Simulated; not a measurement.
# HSiGaCa, a composed functional: a self-consistent calculation at fixed positions

Program: an electronic-structure code (development build), plane waves with its own PAW datasets. The cell is strained, with displaced atoms. It was generated, and needn't be a real material.

## Input

Lengths are in Å, energies in eV and positions fractional. Keys for the starting density, mixing and convergence are left out.

```yaml
crystal:
  lattice:
    - [4.062127, -0.003833, 0.003098]
    - [-2.034384, 3.519866, 0.000202]
    - [0.003606, 0.002353, 4.730033]
  atoms:
    - { symbol: H, position: [0.671621, 0.325231, 0.92707] }
    - { symbol: Si, position: [0.353212, 0.684654, 0.429429] }
    - { symbol: Ga, position: [0.677411, 0.338345, 0.537375] }
    - { symbol: Ca, position: [0.008504, 0.009, 0.013455] }
kpoints:
  mp_grid: { grid: [3, 3, 2], shift: [0, 0, 0] }
magnetization:
  spin_polarized: false
scf:
  occupations: { method: fermi_dirac, width: 0.0175 }
hamiltonian:
  pseudopotentials: { kind: paw }
  xc:
    exchange: pbe
    correlation: pbe
    exx: [{ coeff: 0.173, omega: 0.565 }, { coeff: 0.089 }]
basis:
  ecutwfc: 420
```

## Result

The hybrid ran on the mesh above. Its free energy and density were then corrected to a 5×5×4 mesh, by adding the change that a PBE run showed between the two meshes.

- Free energy: -6254.2700 eV per cell, -1563.5675 eV per atom (its zero depends on the PAW datasets)
- Valence electrons: 28
- k-points at the start of the run: 10
- Spin: not polarised

Electrons near each atom are the smooth valence density's integral over a sphere (radii in Å: H 0.66, Si 1.40, Ga 1.40, Ca 1.40). The spheres may overlap, only waves up to 11 Å⁻¹ are summed, and the values aren't ionic charges.

| Atom | Electrons |
|---|---|
| H 1 | 0.66 |
| Si 2 | 3.45 |
| Ga 3 | 12.29 |
| Ca 4 | 8.42 |

Long-wave Fourier components of the smooth valence density, as its integral over the cell times exp(-iG·r), in electrons:

| h k l | d, Å | Re | Im |
|---|---|---|---|
| 0 0 1 | 4.730 | -4.62 | 1.22 |
| 1 -1 0 | 3.521 | -0.24 | -7.51 |
| 0 1 0 | 3.518 | 0.03 | -7.89 |
| 1 0 0 | 3.515 | 0.53 | 7.87 |
| 1 -1 1 | 2.825 | 12.2 | 4.54 |
| 0 1 1 | 2.824 | 12.2 | 4.17 |
| 1 0 1 | 2.824 | 6.78 | -8.01 |
| 1 -1 -1 | 2.823 | 7.51 | 7.56 |
| 0 1 -1 | 2.821 | 7.44 | 7.17 |
| 1 0 -1 | 2.819 | 11.7 | -5.52 |
| 0 0 2 | 2.365 | 12.0 | -3.58 |
| 1 -2 0 | 2.033 | 11.1 | 0.12 |
| 2 -1 0 | 2.031 | 11.1 | -0.96 |
| 1 1 0 | 2.029 | 11.0 | -1.08 |

This state isn't known to be the ground state.
